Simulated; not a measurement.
# NdRbO2, r2SCAN: a self-consistent calculation at fixed positions

Program: an electronic-structure code (development build), plane waves with its own PAW datasets. The cell is a known structure type with other elements put in, at an estimated volume. It was generated, and needn't be a real material.

## Input

Lengths are in Å, energies in eV and positions fractional. Keys for the starting density, mixing and convergence are left out.

```yaml
crystal:
  lattice:
    - [3.734644, 0.0, 0.0]
    - [-1.867322, 3.234297, 0.0]
    - [0.0, -2.156195, 6.539042]
  atoms:
    - { symbol: Nd, position: [0.5, 0.0, 0.5] }
    - { symbol: Rb, position: [0.0, 0.0, 0.0] }
    - { symbol: O, position: [0.22, 0.44, 0.66] }
    - { symbol: O, position: [0.78, 0.56, 0.34] }
kpoints:
  mp_grid: { grid: [6, 6, 3], shift: [0.0, 0.5, 0.5] }
magnetization:
  spin_polarized: false
scf:
  occupations: { method: fermi_dirac }
hamiltonian:
  pseudopotentials: { kind: paw }
  xc: r2scan
basis:
  ecutwfc: 500
```

## Result

- Free energy: -11763.4008 eV per cell, -2940.8502 eV per atom (its zero depends on the PAW datasets)
- Energy extrapolated to zero smearing: -11763.2586 eV per cell
- Valence electrons: 35
- k-points at the start of the run: 33
- Spin: not polarised

Electrons near each atom are the smooth valence density's integral over a sphere (radii in Å: Nd 1.40, Rb 1.40, O 0.95). The spheres may overlap, only waves up to 11 Å⁻¹ are summed, and the values aren't ionic charges.

| Atom | Electrons |
|---|---|
| Nd 1 | 11.57 |
| Rb 2 | 7.48 |
| O 3 | 5.65 |
| O 4 | 5.65 |

Long-wave Fourier components of the smooth valence density, as its integral over the cell times exp(-iG·r), in electrons:

| h k l | d, Å | Re | Im |
|---|---|---|---|
| 0 0 1 | 6.539 | -10.5 | 0.00 |
| 0 0 2 | 3.269 | 7.67 | 0.00 |
| 0 1 -1 | 3.191 | -0.74 | 0.00 |
| 1 0 0 | 3.191 | -0.73 | 0.00 |
| 1 -1 0 | 3.191 | -0.73 | 0.00 |
| 0 1 0 | 3.072 | 2.34 | 0.00 |
| 1 0 -1 | 3.072 | 2.34 | 0.00 |
| 1 -1 1 | 3.072 | 2.34 | 0.00 |
| 1 0 1 | 2.700 | 15.6 | 0.00 |
| 1 -1 -1 | 2.700 | 15.6 | 0.00 |
| 0 1 -2 | 2.700 | 15.6 | 0.00 |
| 0 1 1 | 2.496 | 4.39 | 0.00 |
| 1 0 -2 | 2.496 | 4.40 | 0.00 |
| 1 -1 2 | 2.496 | 4.40 | 0.00 |

This state isn't known to be the ground state.
